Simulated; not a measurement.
# Pd2Br6, r2SCAN: a self-consistent calculation at fixed positions

Program: an electronic-structure code (development build), plane waves with its own PAW datasets. The cell is a known structure type with other elements put in, at an estimated volume. It was generated, and needn't be a real material.

## Input

Lengths are in Å, energies in eV and positions fractional. Keys for the starting density, mixing and convergence are left out.

```yaml
crystal:
  lattice:
    - [0.0, -3.77772003, 5.54766586]
    - [3.08199317, -2.18458789, -5.54766586]
    - [4.22622677, 2.18458789, 5.54766586]
  atoms:
    - { symbol: Pd, position: [0.0, 0.0, 0.0] }
    - { symbol: Pd, position: [0.5, 0.5, 0.5] }
    - { symbol: Br, position: [0.4, 0.9, 0.75] }
    - { symbol: Br, position: [0.1, 0.25, 0.75] }
    - { symbol: Br, position: [0.75, 0.6, 0.75] }
    - { symbol: Br, position: [0.6, 0.1, 0.25] }
    - { symbol: Br, position: [0.9, 0.75, 0.25] }
    - { symbol: Br, position: [0.25, 0.4, 0.25] }
kpoints:
  mp_grid: { grid: [3, 3, 3], shift: [0.0, 0.0, 0.5] }
magnetization:
  spin_polarized: false
scf:
  occupations: { method: fermi_dirac, width: 0.0253 }
  lower_state_search: "off"
hamiltonian:
  pseudopotentials: { kind: paw }
  xc: r2scan
basis:
  ecutwfc: 500
```

## Result

- Free energy: -30730.2536 eV per cell, -3841.2817 eV per atom (its zero depends on the PAW datasets)
- Energy extrapolated to zero smearing: -30730.2426 eV per cell
- Valence electrons: 78
- k-points at the start of the run: 6
- Spin: not polarised

Electrons near each atom are the smooth valence density's integral over a sphere (radii in Å: Pd 1.40, Br 1.40). The spheres may overlap, only waves up to 11 Å⁻¹ are summed, and the values aren't ionic charges.

| Atom | Electrons |
|---|---|
| Pd 1 | 16.93 |
| Pd 2 | 16.93 |
| Br 3 | 5.95 |
| Br 4 | 5.95 |
| Br 5 | 5.95 |
| Br 6 | 5.95 |
| Br 7 | 5.95 |
| Br 8 | 5.95 |

Long-wave Fourier components of the smooth valence density, as its integral over the cell times exp(-iG·r), in electrons:

| h k l | d, Å | Re | Im |
|---|---|---|---|
| 1 0 1 | 4.928 | 31.5 | 0.00 |
| 0 1 -1 | 4.928 | 31.5 | 0.00 |
| 1 -1 0 | 4.928 | 31.5 | 0.00 |
| 1 0 -1 | 3.630 | 24.6 | 0.00 |
| 1 -1 2 | 3.630 | 24.6 | 0.00 |
| 0 1 1 | 3.630 | 24.6 | 0.00 |
| 1 1 0 | 3.356 | 15.0 | 0.00 |
| 2 -1 1 | 3.356 | 15.0 | 0.00 |
| 1 -2 1 | 3.356 | 15.0 | 0.00 |
| 0 0 2 | 3.098 | 5.96 | 0.00 |
| 1 1 1 | 2.951 | 14.0 | 0.00 |
| 1 1 -1 | 2.951 | -14.0 | 0.00 |
| 2 -1 0 | 2.951 | 14.0 | 0.00 |
| 2 -1 2 | 2.951 | -14.0 | 0.00 |

This state isn't known to be the ground state.
